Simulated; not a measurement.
# F6FeSn, PBE: a self-consistent calculation at fixed positions

Program: an electronic-structure code (development build), plane waves with its own PAW datasets. The cell is a slab in vacuum. It was generated, and needn't be a real material.

## Input

Lengths are in Å, energies in eV and positions fractional. Keys for the starting density, mixing and convergence are left out.

```yaml
crystal:
  lattice:
    - [5.382299, 0.0, 0.0]
    - [2.745482, 5.009224, 0.0]
    - [0.0, 0.0, 20.75541342]
  atoms:
    - { symbol: F, position: [0.880689, 0.169307, 0.45193112] }
    - { symbol: F, position: [0.828828, 0.020719, 0.58723797] }
    - { symbol: F, position: [0.284811, 0.102586, 0.54534936] }
    - { symbol: F, position: [0.852482, 0.631682, 0.48201778] }
    - { symbol: F, position: [0.5017, 0.490292, 0.57476398] }
    - { symbol: F, position: [0.383314, 0.714704, 0.40953171] }
    - { symbol: Fe, position: [0.351478, 0.365853, 0.47541374] }
    - { symbol: Sn, position: [0.655077, 0.746922, 0.59046829] }
kpoints:
  mp_grid: { grid: [4, 4, 1], shift: [0.5, 0.0, 0.0] }
magnetization:
  spin_polarized: true
scf:
  occupations: { method: fermi_dirac }
hamiltonian:
  pseudopotentials: { kind: paw }
  xc: pbe
efield:
  axis: 3
  dipole_correction: true
  amplitude: 0.111
basis:
  ecutwfc: 420
```

## Result

- Free energy: -15347.7012 eV per cell, -1918.4627 eV per atom (its zero depends on the PAW datasets)
- Energy extrapolated to zero smearing: -15347.6013 eV per cell
- Valence electrons: 72
- k-points at the start of the run: 8
- Spin: collinear
- Total spin moment of the cell: about 4.6 μB

Electrons near each atom are the smooth valence density's integral over a sphere (radii in Å: F 0.96, Fe 1.40, Sn 1.40). The spheres may overlap, only waves up to 11 Å⁻¹ are summed, and the values aren't ionic charges. The spin moments are the program's own, from other spheres that don't overlap.

| Atom | Electrons | Spin moment, μB |
|---|---|---|
| F 1 | 6.44 | 0.48 |
| F 2 | 6.57 | -0.21 |
| F 3 | 6.61 | 0.04 |
| F 4 | 6.56 | 0.10 |
| F 5 | 6.65 | -0.05 |
| F 6 | 6.44 | 0.47 |
| Fe 7 | 14.29 | 3.75 |
| Sn 8 | 11.98 | -0.05 |

Long-wave Fourier components of the smooth valence density, as its integral over the cell times exp(-iG·r), in electrons:

| h k l | d, Å | Re | Im |
|---|---|---|---|
| 0 0 1 | 20.755 | -65.6 | 6.99 |
| 0 0 2 | 10.378 | 48.3 | -10.9 |
| 0 0 3 | 6.918 | -25.9 | 9.83 |
| 0 0 4 | 5.189 | 4.83 | -4.16 |
| 0 1 0 | 5.009 | -6.58 | 1.15 |
| 0 1 1 | 4.869 | 3.50 | 4.39 |
| 0 1 -1 | 4.869 | 9.98 | -2.57 |
| 1 1 0 | 4.763 | -0.91 | 1.93 |
| 1 0 0 | 4.720 | -14.6 | 2.93 |
| 1 1 1 | 4.642 | 2.42 | -7.38 |
| 1 1 -1 | 4.642 | 0.81 | 1.85 |
| 1 0 1 | 4.602 | 4.80 | -4.40 |
| 1 0 -1 | 4.602 | 20.6 | 1.44 |
| 0 1 2 | 4.511 | -1.54 | -12.3 |

This state isn't known to be the ground state.
